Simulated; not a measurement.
# O3LaMn, a composed functional: a self-consistent calculation at fixed positions

Program: an electronic-structure code (development build), plane waves with its own PAW datasets. The cell is a known structure type with other elements put in, at an estimated volume. It was generated, and needn't be a real material.

## Input

Lengths are in Å, energies in eV and positions fractional. Keys for the starting density, mixing and convergence are left out.

```yaml
crystal:
  lattice:
    - [3.943431, 0.0, 0.0]
    - [0.0, 3.943431, 0.0]
    - [0.0, 0.0, 3.943431]
  atoms:
    - { symbol: O, position: [0.5, 0.5, 0.0] }
    - { symbol: O, position: [0.0, 0.5, 0.5] }
    - { symbol: O, position: [0.5, 0.0, 0.5] }
    - { symbol: La, position: [0.0, 0.0, 0.0] }
    - { symbol: Mn, position: [0.5, 0.5, 0.5], spin: 4.5 }
kpoints:
  mp_grid: { grid: [3, 3, 3], shift: [0, 0, 0] }
magnetization:
  spin_polarized: true
scf:
  occupations: { method: cold, width: 0.0249 }
hamiltonian:
  pseudopotentials: { kind: paw }
  xc: { exchange: pbesol, correlation: pbesol, exx: { coeff: 0.235 } }
basis:
  ecutwfc: 420
```

## Result

The hybrid ran on the mesh above. Its free energy and density were then corrected to a 5×5×5 mesh, by adding the change that a PBEsol run showed between the two meshes.

- Free energy: -11757.5926 eV per cell, -2351.5185 eV per atom (its zero depends on the PAW datasets)
- Valence electrons: 44
- Spin: collinear
- Total spin moment of the cell: about 4.2 μB

Electrons near each atom are the smooth valence density's integral over a sphere (radii in Å: O 0.95, La 1.40, Mn 1.40). The spheres may overlap, only waves up to 11 Å⁻¹ are summed, and the values aren't ionic charges. The spin moments are the program's own, from other spheres that don't overlap.

| Atom | Electrons | Spin moment, μB |
|---|---|---|
| O 1 | 5.72 | -0.01 |
| O 2 | 5.72 | -0.02 |
| O 3 | 5.72 | -0.02 |
| La 4 | 7.98 | 0.02 |
| Mn 5 | 15.25 | 3.46 |

Long-wave Fourier components of the smooth valence density, as its integral over the cell times exp(-iG·r), in electrons:

| h k l | d, Å | Re | Im |
|---|---|---|---|
| 0 0 1 | 3.943 | -11.2 | 0.00 |
| 0 1 0 | 3.943 | -11.1 | 0.00 |
| 1 0 0 | 3.943 | -11.1 | 0.00 |
| 0 1 1 | 2.788 | 8.92 | 0.00 |
| 0 1 -1 | 2.788 | 8.92 | 0.00 |
| 1 0 1 | 2.788 | 8.92 | 0.00 |
| 1 0 -1 | 2.788 | 8.92 | 0.00 |
| 1 1 0 | 2.788 | 8.93 | 0.00 |
| 1 -1 0 | 2.788 | 8.93 | 0.00 |
| 1 1 1 | 2.277 | 4.44 | 0.00 |
| 1 1 -1 | 2.277 | 4.44 | 0.00 |
| 1 -1 1 | 2.277 | 4.44 | 0.00 |
| 1 -1 -1 | 2.277 | 4.44 | 0.00 |
| 0 0 2 | 1.972 | 17.6 | 0.00 |

This state isn't known to be the ground state.
